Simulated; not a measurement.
# TlS2Cr, a composed functional: a self-consistent calculation at fixed positions

Program: an electronic-structure code (development build), plane waves with its own PAW datasets. The cell matches entry 1530653 of the Crystallography Open Database, at 1.024 times its volume per atom.

## Input

Lengths are in Å, energies in eV and positions fractional. Keys for the starting density, mixing and convergence are left out.

```yaml
crystal:
  lattice:
    - [1.78275011, 1.02926861, 7.36346341]
    - [-1.78275011, 1.02926861, 7.36346341]
    - [0.0, -2.0585473, 7.36346341]
  atoms:
    - { symbol: Tl, position: [0.1667, 0.1667, 0.1667] }
    - { symbol: S, position: [0.39, 0.39, 0.39] }
    - { symbol: Cr, position: [0.0, 0.0, 0.0], spin: 3.0 }
    - { symbol: S, position: [0.61, 0.61, 0.61] }
kpoints:
  mp_grid: { grid: [4, 4, 4], shift: [0, 0, 0] }
magnetization:
  spin_polarized: true
scf:
  occupations: { method: fermi_dirac, width: 0.0114 }
hamiltonian:
  pseudopotentials: { kind: paw }
  xc:
    exchange: hjs_pbesol
    correlation: pbesol
    exx: { coeff: 0.214, omega: 0.202 }
basis:
  ecutwfc: 420
```

## Result

The hybrid ran on the mesh above. Its free energy and density were then corrected to a 6×6×6 mesh, by adding the change that a PBEsol run showed between the two meshes.

- Free energy: -16468.9621 eV per cell, -4117.2405 eV per atom (its zero depends on the PAW datasets)
- Valence electrons: 39
- k-points at the start of the run: 13
- Spin: collinear
- Total spin moment of the cell: about 3.0 μB

Electrons near each atom are the smooth valence density's integral over a sphere (radii in Å: Tl 1.40, S 1.32, Cr 1.40). The spheres may overlap, only waves up to 11 Å⁻¹ are summed, and the values aren't ionic charges. The spin moments are the program's own, from other spheres that don't overlap.

| Atom | Electrons | Spin moment, μB |
|---|---|---|
| Tl 1 | 11.17 | 0.00 |
| S 2 | 5.42 | -0.09 |
| Cr 3 | 13.40 | 2.84 |
| S 4 | 5.42 | -0.08 |

Long-wave Fourier components of the smooth valence density, as its integral over the cell times exp(-iG·r), in electrons:

| h k l | d, Å | Re | Im |
|---|---|---|---|
| 1 1 1 | 7.364 | 6.54 | 0.01 |
| 2 2 2 | 3.682 | 14.9 | -0.01 |
| 0 1 0 | 3.058 | 8.72 | -6.13 |
| 1 0 0 | 3.058 | 8.72 | -6.13 |
| 0 0 1 | 3.058 | 8.72 | -6.13 |
| 1 0 1 | 2.974 | 6.84 | -5.96 |
| 1 1 0 | 2.974 | 6.84 | -5.96 |
| 0 1 1 | 2.974 | 6.84 | -5.96 |
| 2 1 1 | 2.695 | 1.61 | 5.33 |
| 1 1 2 | 2.695 | 1.61 | 5.33 |
| 1 2 1 | 2.695 | 1.61 | 5.33 |
| 2 2 1 | 2.531 | 14.5 | 4.90 |
| 1 2 2 | 2.531 | 14.5 | 4.90 |
| 2 1 2 | 2.531 | 14.5 | 4.90 |

This state isn't known to be the ground state.
